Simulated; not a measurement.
# O8Sr4Pr, a composed functional: a self-consistent calculation at fixed positions

Program: an electronic-structure code (development build), plane waves with its own PAW datasets. The cell is a crystal's, with a point defect. It was generated, and needn't be a real material.

## Input

Lengths are in Å, energies in eV and positions fractional. Keys for the starting density, mixing and convergence are left out.

```yaml
crystal:
  lattice:
    - [6.151841, 0.082151, -0.026623]
    - [0.137917, 10.461321, 0.450461]
    - [-0.015606, 0.157282, 3.603222]
  atoms:
    - { symbol: O, position: [0.355238, 0.314605, 0.984416] }
    - { symbol: O, position: [0.653799, 0.692623, 0.002264] }
    - { symbol: O, position: [0.853059, 0.18665, 0.004616] }
    - { symbol: O, position: [0.143978, 0.809116, 0.976871] }
    - { symbol: Sr, position: [0.064901, 0.314543, 0.497191] }
    - { symbol: Sr, position: [0.953287, 0.677833, 0.507091] }
    - { symbol: Sr, position: [0.559936, 0.180042, 0.504609] }
    - { symbol: Sr, position: [0.441865, 0.818512, 0.501007] }
    - { symbol: Pr, position: [0.009945, 0.003429, 0.007981] }
    - { symbol: O, position: [0.221065, 0.050181, 0.498384] }
    - { symbol: O, position: [0.771407, 0.953964, 0.524346] }
    - { symbol: O, position: [0.726361, 0.446322, 0.494454] }
    - { symbol: O, position: [0.265854, 0.548091, 0.48221] }
kpoints:
  mp_grid: { grid: [3, 2, 5], shift: [0.0, 0.5, 0.0] }
magnetization:
  spin_polarized: false
scf:
  occupations: { method: fermi_dirac }
  lower_state_search: "off"
hamiltonian:
  pseudopotentials: { kind: paw }
  xc: { exchange: { rpbe: 0.42, slater: 0.58 }, correlation: lda }
basis:
  ecutwfc: 420
```

## Result

- Free energy: -25411.2846 eV per cell, -1954.7142 eV per atom (its zero depends on the PAW datasets)
- Energy extrapolated to zero smearing: -25410.9632 eV per cell
- Valence electrons: 101
- k-points at the start of the run: 15
- Spin: not polarised

Electrons near each atom are the smooth valence density's integral over a sphere (radii in Å: O 0.95, Sr 1.40, Pr 1.40). The spheres may overlap, only waves up to 11 Å⁻¹ are summed, and the values aren't ionic charges.

| Atom | Electrons |
|---|---|
| O 1 | 5.45 |
| O 2 | 5.45 |
| O 3 | 5.65 |
| O 4 | 5.63 |
| Sr 5 | 8.12 |
| Sr 6 | 8.13 |
| Sr 7 | 8.10 |
| Sr 8 | 8.10 |
| Pr 9 | 10.68 |
| O 10 | 5.64 |
| O 11 | 5.58 |
| O 12 | 5.27 |
| O 13 | 5.31 |

Long-wave Fourier components of the smooth valence density, as its integral over the cell times exp(-iG·r), in electrons:

| h k l | d, Å | Re | Im |
|---|---|---|---|
| 0 1 0 | 10.429 | 11.9 | -0.57 |
| 1 0 0 | 6.150 | 10.7 | -1.11 |
| 1 1 0 | 5.362 | 6.38 | 0.33 |
| 1 -1 0 | 5.236 | 5.94 | -0.03 |
| 0 2 0 | 5.214 | -7.66 | -0.71 |
| 1 2 0 | 4.032 | 14.1 | -1.86 |
| 1 -2 0 | 3.925 | 1.42 | 1.38 |
| 0 0 1 | 3.593 | -15.5 | 1.01 |
| 0 1 1 | 3.492 | 5.69 | 1.45 |
| 0 3 0 | 3.476 | 7.01 | -1.31 |
| 0 1 -1 | 3.310 | 6.55 | -0.70 |
| 1 0 -1 | 3.116 | 5.86 | 0.47 |
| 1 0 1 | 3.088 | 5.32 | 0.33 |
| 0 2 1 | 3.086 | -11.0 | -0.94 |

This state isn't known to be the ground state.
